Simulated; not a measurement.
# Au6LaSe8, a composed functional: a self-consistent calculation at fixed positions

Program: an electronic-structure code (development build), plane waves with its own PAW datasets. The cell is a known structure type with other elements put in, at an estimated volume. It was generated, and needn't be a real material.

## Input

Lengths are in Å, energies in eV and positions fractional. Keys for the starting density, mixing and convergence are left out.

```yaml
crystal:
  lattice:
    - [4.91236, 2.836154, 4.008439]
    - [-4.91236, 2.836154, 4.008439]
    - [0.0, -5.672308, 4.008439]
  atoms:
    - { symbol: Au, position: [0.4154, 0.5592, 0.2329] }
    - { symbol: Au, position: [0.2329, 0.4154, 0.5592] }
    - { symbol: Au, position: [0.5592, 0.2329, 0.4154] }
    - { symbol: Au, position: [0.5846, 0.4408, 0.7671] }
    - { symbol: Au, position: [0.7671, 0.5846, 0.4408] }
    - { symbol: Au, position: [0.4408, 0.7671, 0.5846] }
    - { symbol: La, position: [0.0, 0.0, 0.0] }
    - { symbol: Se, position: [0.7559, 0.3755, 0.1187] }
    - { symbol: Se, position: [0.1187, 0.7559, 0.3755] }
    - { symbol: Se, position: [0.3755, 0.1187, 0.7559] }
    - { symbol: Se, position: [0.2441, 0.6245, 0.8813] }
    - { symbol: Se, position: [0.8813, 0.2441, 0.6245] }
    - { symbol: Se, position: [0.6245, 0.8813, 0.2441] }
    - { symbol: Se, position: [0.2288, 0.2288, 0.2288] }
    - { symbol: Se, position: [0.7712, 0.7712, 0.7712] }
kpoints:
  mp_grid: { grid: [3, 3, 3], shift: [0.5, 0.5, 0.5] }
magnetization:
  spin_polarized: false
scf:
  occupations: { method: fermi_dirac }
  lower_state_search: "off"
hamiltonian:
  pseudopotentials: { kind: paw }
  xc: { exchange: { slater: 0.27, pbe: 0.73 }, correlation: pbe }
basis:
  ecutwfc: 420
```

## Result

- Free energy: -127955.4511 eV per cell, -8530.3634 eV per atom (its zero depends on the PAW datasets)
- Energy extrapolated to zero smearing: -127955.2772 eV per cell
- Valence electrons: 253
- k-points at the start of the run: 6
- Spin: not polarised

Electrons near each atom are the smooth valence density's integral over a sphere (radii in Å: Au 1.40, La 1.40, Se 1.40). The spheres may overlap, only waves up to 11 Å⁻¹ are summed, and the values aren't ionic charges.

| Atom | Electrons |
|---|---|
| Au 1 | 17.92 |
| Au 2 | 17.92 |
| Au 3 | 17.92 |
| Au 4 | 17.92 |
| Au 5 | 17.92 |
| Au 6 | 17.92 |
| La 7 | 8.20 |
| Se 8 | 14.91 |
| Se 9 | 14.91 |
| Se 10 | 14.91 |
| Se 11 | 14.91 |
| Se 12 | 14.91 |
| Se 13 | 14.91 |
| Se 14 | 15.04 |
| Se 15 | 15.04 |

Long-wave Fourier components of the smooth valence density, as its integral over the cell times exp(-iG·r), in electrons:

| h k l | d, Å | Re | Im |
|---|---|---|---|
| 0 1 0 | 6.946 | -43.4 | 0.00 |
| 1 0 0 | 6.946 | -43.4 | 0.00 |
| 0 0 1 | 6.946 | -43.4 | 0.00 |
| 0 1 -1 | 4.912 | 13.3 | 0.00 |
| 1 0 -1 | 4.912 | 13.3 | 0.00 |
| 1 -1 0 | 4.912 | 13.3 | 0.00 |
| 1 1 0 | 4.910 | 11.6 | 0.00 |
| 0 1 1 | 4.910 | 11.6 | 0.00 |
| 1 0 1 | 4.910 | 11.6 | 0.00 |
| 1 1 -1 | 4.011 | 9.55 | 0.00 |
| 1 -1 1 | 4.011 | 9.55 | 0.00 |
| 1 -1 -1 | 4.011 | 9.55 | 0.00 |
| 1 1 1 | 4.008 | 18.3 | 0.00 |
| 0 2 0 | 3.473 | -32.9 | 0.00 |

This state isn't known to be the ground state.
